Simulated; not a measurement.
# Se2I4, r2SCAN: a self-consistent calculation at fixed positions

Program: an electronic-structure code (development build), plane waves with its own PAW datasets. The cell is a known structure type with other elements put in, then strained and with its atoms displaced. It was generated, and needn't be a real material.

## Input

Lengths are in Å, energies in eV and positions fractional. Keys for the starting density, mixing and convergence are left out.

```yaml
crystal:
  lattice:
    - [4.54608, 0.074132, 0.014412]
    - [1.142171, 7.16563, 0.020678]
    - [2.119811, 0.972178, 7.215399]
  atoms:
    - { symbol: Se, position: [0.632454, 0.139866, 0.94145] }
    - { symbol: Se, position: [0.417188, 0.836214, 0.035922] }
    - { symbol: I, position: [0.471287, 0.239026, 0.652591] }
    - { symbol: I, position: [0.541942, 0.767218, 0.333923] }
    - { symbol: I, position: [0.226544, 0.29854, 0.190125] }
    - { symbol: I, position: [0.79119, 0.68125, 0.819591] }
kpoints:
  mp_grid: { grid: [4, 3, 3], shift: [0.5, 0.5, 0.0] }
magnetization:
  spin_polarized: false
scf:
  occupations: { method: gaussian, width: 0.1808 }
  lower_state_search: "off"
hamiltonian:
  pseudopotentials: { kind: paw }
  xc: r2scan
basis:
  ecutwfc: 500
```

## Result

- Free energy: -41065.1290 eV per cell, -6844.1882 eV per atom (its zero depends on the PAW datasets)
- Energy extrapolated to zero smearing: -41065.0703 eV per cell
- Valence electrons: 100
- k-points at the start of the run: 18
- Spin: not polarised

Electrons near each atom are the smooth valence density's integral over a sphere (radii in Å: Se 1.40, I 1.40). The spheres may overlap, only waves up to 11 Å⁻¹ are summed, and the values aren't ionic charges.

| Atom | Electrons |
|---|---|
| Se 1 | 15.07 |
| Se 2 | 15.28 |
| I 3 | 15.08 |
| I 4 | 15.11 |
| I 5 | 15.07 |
| I 6 | 15.17 |

Long-wave Fourier components of the smooth valence density, as its integral over the cell times exp(-iG·r), in electrons:

| h k l | d, Å | Re | Im |
|---|---|---|---|
| 0 0 1 | 7.206 | 23.7 | 0.87 |
| 0 1 0 | 7.084 | 8.68 | 0.45 |
| 0 1 1 | 5.420 | 15.8 | 2.78 |
| 0 1 -1 | 4.750 | 3.56 | 3.24 |
| 1 0 0 | 4.321 | -39.8 | 3.85 |
| 1 0 1 | 4.227 | -26.3 | 3.79 |
| 1 1 1 | 4.011 | -27.5 | 0.56 |
| 1 1 0 | 3.925 | -29.9 | 0.15 |
| 0 0 2 | 3.603 | -5.93 | 3.02 |
| 0 2 0 | 3.542 | -47.0 | -2.42 |
| 1 -1 0 | 3.490 | 0.00 | 2.85 |
| 0 1 2 | 3.397 | -9.30 | 3.34 |
| 0 2 1 | 3.358 | 21.0 | 0.58 |
| 1 -1 1 | 3.340 | 15.7 | 0.74 |

This state isn't known to be the ground state.
